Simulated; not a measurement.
# O6CoFeSr2, r2SCAN +U: a self-consistent calculation at fixed positions

Program: an electronic-structure code (development build), plane waves with its own PAW datasets. The cell is a known structure type with other elements put in, at an estimated volume. It was generated, and needn't be a real material.

## Input

Lengths are in Å, energies in eV and positions fractional. Keys for the starting density, mixing and convergence are left out.

```yaml
crystal:
  lattice:
    - [0.0, 5.485142, 0.0]
    - [5.485142, 0.0, 0.0]
    - [2.742571, 2.742571, -3.920085]
  atoms:
    - { symbol: O, position: [0.2282, 0.2897, 0.0] }
    - { symbol: O, position: [0.2897, 0.7718, 0.0] }
    - { symbol: O, position: [0.7718, 0.7103, 0.0] }
    - { symbol: O, position: [0.7103, 0.2282, 0.0] }
    - { symbol: Co, position: [0.0, 0.0, 0.0] }
    - { symbol: Fe, position: [0.5, 0.5, 0.0] }
    - { symbol: Sr, position: [0.75, 0.25, 0.5] }
    - { symbol: Sr, position: [0.25, 0.75, 0.5] }
    - { symbol: O, position: [0.2575, 0.2575, 0.485] }
    - { symbol: O, position: [0.7425, 0.7425, 0.515] }
kpoints:
  mp_grid: { grid: [4, 4, 5], shift: [0.0, 0.0, 0.0] }
magnetization:
  spin_polarized: false
scf:
  occupations: { method: gaussian, width: 0.0418 }
  lower_state_search: "off"
hamiltonian:
  pseudopotentials: { kind: paw }
  xc: r2scan
  hubbard:
    projectors: all-electron-ortho-atomic
    sites: [{ species: Co, l: d, u_eff: 3.12 }]
basis:
  ecutwfc: 500
```

## Result

- Free energy: -20140.2465 eV per cell, -2014.0246 eV per atom (its zero depends on the PAW datasets)
- Energy extrapolated to zero smearing: -20140.2396 eV per cell
- Valence electrons: 89
- k-points at the start of the run: 42
- Spin: not polarised

Electrons near each atom are the smooth valence density's integral over a sphere (radii in Å: O 0.95, Co 1.39, Fe 1.40, Sr 1.40). The spheres may overlap, only waves up to 11 Å⁻¹ are summed, and the values aren't ionic charges.

| Atom | Electrons |
|---|---|
| O 1 | 5.66 |
| O 2 | 5.66 |
| O 3 | 5.66 |
| O 4 | 5.66 |
| Co 5 | 16.84 |
| Fe 6 | 17.01 |
| Sr 7 | 8.04 |
| Sr 8 | 8.04 |
| O 9 | 5.66 |
| O 10 | 5.66 |

Eigenvalues of the Hubbard occupation matrices (for one spin):

- Co 5 3d: 0.30 0.32 0.99 0.99 0.99

Long-wave Fourier components of the smooth valence density, as its integral over the cell times exp(-iG·r), in electrons:

| h k l | d, Å | Re | Im |
|---|---|---|---|
| 0 1 0 | 4.494 | -0.56 | 0.00 |
| 0 1 1 | 4.494 | -0.56 | 0.00 |
| 1 0 0 | 4.494 | -0.56 | 0.00 |
| 1 0 1 | 4.494 | -0.56 | 0.00 |
| 0 0 1 | 3.920 | 24.6 | 0.00 |
| 1 1 1 | 3.879 | 23.8 | 0.00 |
| 1 -1 0 | 3.879 | 23.8 | 0.00 |
| 1 1 0 | 2.757 | 21.7 | 0.00 |
| 1 1 2 | 2.757 | 21.7 | 0.00 |
| 1 -1 1 | 2.757 | 21.7 | 0.00 |
| 1 -1 -1 | 2.757 | 21.7 | 0.00 |
| 0 2 1 | 2.743 | 23.6 | 0.00 |
| 2 0 1 | 2.743 | 23.6 | 0.00 |
| 0 1 2 | 2.359 | 1.45 | 0.00 |

This state isn't known to be the ground state.
